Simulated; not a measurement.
# Cs2Cl6Re, PBE: a self-consistent calculation at fixed positions

Program: an electronic-structure code (development build), plane waves with its own PAW datasets. The cell is strained, with displaced atoms. It was generated, and needn't be a real material.

## Input

Lengths are in Å, energies in eV and positions fractional. Keys for the starting density, mixing and convergence are left out.

```yaml
crystal:
  lattice:
    - [-0.0156, 5.183988, 5.186171]
    - [5.182801, -0.009353, 5.179924]
    - [5.182635, 5.177575, -0.009187]
  atoms:
    - { symbol: Cs, position: [0.205527, 0.255943, 0.262146] }
    - { symbol: Cs, position: [0.768275, 0.704544, 0.747303] }
    - { symbol: Cl, position: [0.760322, 0.273265, 0.211666] }
    - { symbol: Cl, position: [0.227185, 0.802064, 0.190858] }
    - { symbol: Cl, position: [0.232918, 0.786058, 0.77451] }
    - { symbol: Cl, position: [0.798909, 0.209138, 0.721758] }
    - { symbol: Cl, position: [0.299428, 0.177625, 0.760169] }
    - { symbol: Cl, position: [0.740912, 0.7758, 0.27864] }
    - { symbol: Re, position: [0.98819, 0.998749, 0.032707] }
kpoints:
  mp_grid: { grid: [3, 3, 3], shift: [0.5, 0.5, 0.5] }
magnetization:
  spin_polarized: false
scf:
  occupations: { method: fermi_dirac }
  lower_state_search: "off"
hamiltonian:
  pseudopotentials: { kind: paw }
  xc: pbe
basis:
  ecutwfc: 420
```

## Result

- Free energy: -28696.3238 eV per cell, -3188.4804 eV per atom (its zero depends on the PAW datasets)
- Energy extrapolated to zero smearing: -28696.1372 eV per cell
- Valence electrons: 75
- k-points at the start of the run: 14
- Spin: not polarised

Electrons near each atom are the smooth valence density's integral over a sphere (radii in Å: Cs 1.40, Cl 1.28, Re 1.40). The spheres may overlap, only waves up to 11 Å⁻¹ are summed, and the values aren't ionic charges.

| Atom | Electrons |
|---|---|
| Cs 1 | 6.69 |
| Cs 2 | 6.69 |
| Cl 3 | 6.23 |
| Cl 4 | 6.46 |
| Cl 5 | 6.22 |
| Cl 6 | 6.18 |
| Cl 7 | 6.18 |
| Cl 8 | 6.20 |
| Re 9 | 13.61 |

Long-wave Fourier components of the smooth valence density, as the integral over the cell of the density times exp(-iG·r), in electrons:

| h k l | d, Å | Re | Im |
|---|---|---|---|
| 1 0 0 | 6.001 | 16.5 | 1.23 |
| 0 1 0 | 5.992 | 17.9 | 0.01 |
| 0 0 1 | 5.991 | 14.3 | -1.77 |
| 1 1 1 | 5.977 | 16.8 | -1.76 |
| 0 1 1 | 5.191 | 10.3 | 1.00 |
| 1 1 0 | 5.188 | 11.0 | -4.79 |
| 1 0 1 | 5.185 | 11.5 | -6.26 |
| 1 0 -1 | 3.675 | 8.43 | 0.80 |
| 1 -1 0 | 3.674 | 8.77 | -3.28 |
| 0 1 -1 | 3.668 | 10.1 | 1.60 |
| 2 1 1 | 3.666 | 9.19 | 2.12 |
| 1 2 1 | 3.664 | 9.79 | 4.69 |
| 1 1 2 | 3.663 | 9.46 | -6.89 |
| 1 -1 -1 | 3.135 | 2.30 | 1.52 |

This state isn't known to be the ground state.
